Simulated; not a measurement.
# ScMgF3, BLYP: a self-consistent calculation at fixed positions

Program: an electronic-structure code (development build), plane waves with its own PAW datasets. The cell is a known structure type with other elements put in, at an estimated volume. It was generated, and needn't be a real material.

## Input

Lengths are in Å, energies in eV and positions fractional. Keys for the starting density, mixing and convergence are left out.

```yaml
crystal:
  lattice:
    - [3.647889, 0.0, 0.0]
    - [0.0, 3.647889, 0.0]
    - [0.0, 0.0, 3.647889]
  atoms:
    - { symbol: Sc, position: [0.5, 0.5, 0.5] }
    - { symbol: Mg, position: [0.0, 0.0, 0.0] }
    - { symbol: F, position: [0.5, 0.0, 0.0] }
    - { symbol: F, position: [0.0, 0.5, 0.0] }
    - { symbol: F, position: [0.0, 0.0, 0.5] }
kpoints:
  mp_grid: { grid: [5, 5, 5], shift: [0.5, 0.5, 0.5] }
magnetization:
  spin_polarized: false
scf:
  occupations: { method: gaussian, width: 0.2685 }
  lower_state_search: "off"
hamiltonian:
  pseudopotentials: { kind: paw }
  xc: blyp
basis:
  ecutwfc: 420
```

## Result

- Free energy: -6503.9484 eV per cell, -1300.7897 eV per atom (its zero depends on the PAW datasets)
- Energy extrapolated to zero smearing: -6503.8743 eV per cell
- Valence electrons: 42
- k-points at the start of the run: 10
- Spin: not polarised

Electrons near each atom are the smooth valence density's integral over a sphere (radii in Å: Sc 1.40, Mg 1.40, F 0.96). The spheres may overlap, only waves up to 11 Å⁻¹ are summed, and the values aren't ionic charges.

| Atom | Electrons |
|---|---|
| Sc 1 | 9.76 |
| Mg 2 | 11.78 |
| F 3 | 6.85 |
| F 4 | 6.85 |
| F 5 | 6.85 |

Long-wave Fourier components of the smooth valence density, as its integral over the cell times exp(-iG·r), in electrons:

| h k l | d, Å | Re | Im |
|---|---|---|---|
| 0 0 1 | 3.648 | 6.13 | 0.00 |
| 0 1 0 | 3.648 | 6.13 | 0.00 |
| 1 0 0 | 3.648 | 6.13 | 0.00 |
| 0 1 1 | 2.579 | 7.31 | 0.00 |
| 0 1 -1 | 2.579 | 7.31 | 0.00 |
| 1 0 1 | 2.579 | 7.31 | 0.00 |
| 1 0 -1 | 2.579 | 7.31 | 0.00 |
| 1 1 0 | 2.579 | 7.31 | 0.00 |
| 1 -1 0 | 2.579 | 7.31 | 0.00 |
| 1 1 1 | 2.106 | -11.2 | 0.00 |
| 1 1 -1 | 2.106 | -11.2 | 0.00 |
| 1 -1 1 | 2.106 | -11.2 | 0.00 |
| 1 -1 -1 | 2.106 | -11.2 | 0.00 |
| 0 0 2 | 1.824 | 20.1 | 0.00 |

This state isn't known to be the ground state.
